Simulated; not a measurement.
# H2O2CoC2, PBEsol: a self-consistent calculation at fixed positions

Program: an electronic-structure code (development build), plane waves with its own PAW datasets. The cell is a known structure type with other elements put in, at an estimated volume. It was generated, and needn't be a real material.

## Input

Lengths are in Å, energies in eV and positions fractional. Keys for the starting density, mixing and convergence are left out.

```yaml
crystal:
  lattice:
    - [2.61572847, 0.0, 0.0]
    - [-1.30785927, 2.26528649, 0.0]
    - [0.0, 0.0, 27.50589782]
  atoms:
    - { symbol: H, position: [0.66667, 0.33333, 0.38552] }
    - { symbol: O, position: [0.66667, 0.33333, 0.41882] }
    - { symbol: Co, position: [0.0, 0.0, 0.45953] }
    - { symbol: O, position: [0.33333, 0.66667, 0.49966] }
    - { symbol: H, position: [0.33333, 0.66667, 0.53303] }
    - { symbol: C, position: [0.0, 0.0, 0.61502] }
    - { symbol: C, position: [0.66667, 0.33333, 0.61502] }
kpoints:
  mp_grid: { grid: [8, 8, 1], shift: [0.0, 0.0, 0.0] }
magnetization:
  spin_polarized: false
scf:
  occupations: { method: gaussian, width: 0.0234 }
  lower_state_search: "off"
hamiltonian:
  pseudopotentials: { kind: paw }
  xc: pbesol
basis:
  ecutwfc: 420
```

## Result

- Free energy: -6736.1081 eV per cell, -962.3012 eV per atom (its zero depends on the PAW datasets)
- Energy extrapolated to zero smearing: -6736.1062 eV per cell
- Valence electrons: 39
- k-points at the start of the run: 10
- Spin: not polarised

Electrons near each atom are the smooth valence density's integral over a sphere (radii in Å: H 0.66, O 0.95, Co 1.39, C 1.06). The spheres may overlap, only waves up to 11 Å⁻¹ are summed, and the values aren't ionic charges.

| Atom | Electrons |
|---|---|
| H 1 | 1.18 |
| O 2 | 6.01 |
| Co 3 | 18.58 |
| O 4 | 6.02 |
| H 5 | 1.17 |
| C 6 | 4.35 |
| C 7 | 4.37 |

Long-wave Fourier components of the smooth valence density, as its integral over the cell times exp(-iG·r), in electrons:

| h k l | d, Å | Re | Im |
|---|---|---|---|
| 0 0 1 | 27.506 | -35.2 | -2.37 |
| 0 0 2 | 13.753 | 25.6 | 6.04 |
| 0 0 3 | 9.169 | -13.9 | -11.2 |
| 0 0 4 | 6.877 | 4.30 | 16.5 |
| 0 0 5 | 5.501 | 0.83 | -19.8 |
| 0 0 6 | 4.584 | -1.68 | 19.6 |
| 0 0 7 | 3.929 | 0.28 | -15.8 |
| 0 0 8 | 3.438 | 0.96 | 9.72 |
| 0 0 9 | 3.056 | -0.56 | -3.71 |
| 0 0 10 | 2.751 | -1.52 | -0.40 |
| 0 0 11 | 2.501 | 4.25 | 1.96 |
| 0 0 12 | 2.292 | -6.33 | -1.60 |
| 1 0 0 | 2.265 | 7.49 | 1.37 |
| 1 -1 0 | 2.265 | 7.49 | -1.37 |

This state isn't known to be the ground state.
